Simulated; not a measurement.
# Rh2Li2O6Ba2CuBr, a composed functional: a self-consistent calculation at fixed positions

Program: an electronic-structure code (development build), plane waves with its own PAW datasets. The cell is a stack of two films. It was generated, and needn't be a real material.

## Input

Lengths are in Å, energies in eV and positions fractional. Keys for the starting density, mixing and convergence are left out.

```yaml
crystal:
  lattice:
    - [3.800899, -0.024027, 0.008852]
    - [-1.921258, 3.314226, -0.016519]
    - [0.050775, -0.080098, 20.791245]
  atoms:
    - { symbol: Rh, position: [0.694062, 0.908368, 0.052112], spin: -1.0 }
    - { symbol: Rh, position: [0.370706, 0.111658, 0.201853], spin: 1.0 }
    - { symbol: Li, position: [0.106933, 0.562593, 0.139304] }
    - { symbol: Li, position: [0.632896, 0.770266, 0.294356] }
    - { symbol: O, position: [0.94045, 0.539009, 0.030046] }
    - { symbol: O, position: [0.674474, 0.829216, 0.18599] }
    - { symbol: O, position: [0.401705, 0.187465, 0.107666] }
    - { symbol: O, position: [0.023888, 0.44049, 0.269942] }
    - { symbol: Ba, position: [0.376836, 0.876972, 0.569435] }
    - { symbol: Ba, position: [0.750404, 0.514052, 0.893391] }
    - { symbol: Cu, position: [0.069352, 0.202956, 0.722457], spin: -1.0 }
    - { symbol: Br, position: [0.670712, 0.51434, 0.405987] }
    - { symbol: O, position: [0.045433, 0.151463, 0.615987] }
    - { symbol: O, position: [0.978233, 0.212277, 0.834022] }
kpoints:
  mp_grid: { grid: [6, 5, 1], shift: [0.0, 0.5, 0.5] }
magnetization:
  spin_polarized: true
scf:
  occupations: { method: methfessel_paxton, width: 0.2562 }
hamiltonian:
  pseudopotentials: { kind: paw }
  xc: { exchange: rpw86, correlation: lyp }
basis:
  ecutwfc: 420
```

## Result

- Free energy: -38215.7681 eV per cell, -2729.6977 eV per atom (its zero depends on the PAW datasets)
- Energy extrapolated to zero smearing: -38215.7706 eV per cell
- Valence electrons: 122
- k-points at the start of the run: 16
- Spin: collinear
- Total spin moment of the cell: about 0.7 μB

Electrons near each atom are the smooth valence density's integral over a sphere (radii in Å: Rh 1.40, Li 1.40, O 0.95, Ba 1.40, Cu 1.40, Br 1.40). The spheres may overlap, only waves up to 11 Å⁻¹ are summed, and the values aren't ionic charges. The spin moments are the program's own, from other spheres that don't overlap.

| Atom | Electrons | Spin moment, μB |
|---|---|---|
| Rh 1 | 15.87 | -0.03 |
| Rh 2 | 16.14 | 0.23 |
| Li 3 | 3.28 | 0.00 |
| Li 4 | 2.83 | 0.00 |
| O 5 | 5.52 | 0.01 |
| O 6 | 5.58 | 0.00 |
| O 7 | 5.57 | 0.03 |
| O 8 | 5.41 | 0.25 |
| Ba 9 | 7.52 | 0.00 |
| Ba 10 | 7.53 | 0.00 |
| Cu 11 | 17.97 | 0.00 |
| Br 12 | 5.94 | 0.10 |
| O 13 | 5.67 | 0.00 |
| O 14 | 5.61 | 0.00 |

Long-wave Fourier components of the smooth valence density, as its integral over the cell times exp(-iG·r), in electrons:

| h k l | d, Å | Re | Im |
|---|---|---|---|
| 0 0 1 | 20.791 | 22.5 | -8.83 |
| 0 0 2 | 10.395 | -15.8 | -30.1 |
| 0 0 3 | 6.930 | -2.48 | -5.82 |
| 0 0 4 | 5.198 | 5.13 | 0.00 |
| 0 0 5 | 4.158 | 6.19 | -11.4 |
| 0 0 6 | 3.465 | -15.6 | -34.5 |
| 1 -1 0 | 3.312 | 9.64 | 13.1 |
| 0 1 0 | 3.302 | 15.6 | -18.6 |
| 1 0 0 | 3.276 | 10.2 | 2.27 |
| 1 -1 1 | 3.275 | -21.7 | 11.6 |
| 1 -1 -1 | 3.267 | 16.4 | -12.6 |
| 0 1 -1 | 3.265 | -13.3 | 4.20 |
| 0 1 1 | 3.257 | 20.1 | 3.44 |
| 1 0 1 | 3.236 | 0.40 | 41.2 |

This state isn't known to be the ground state.
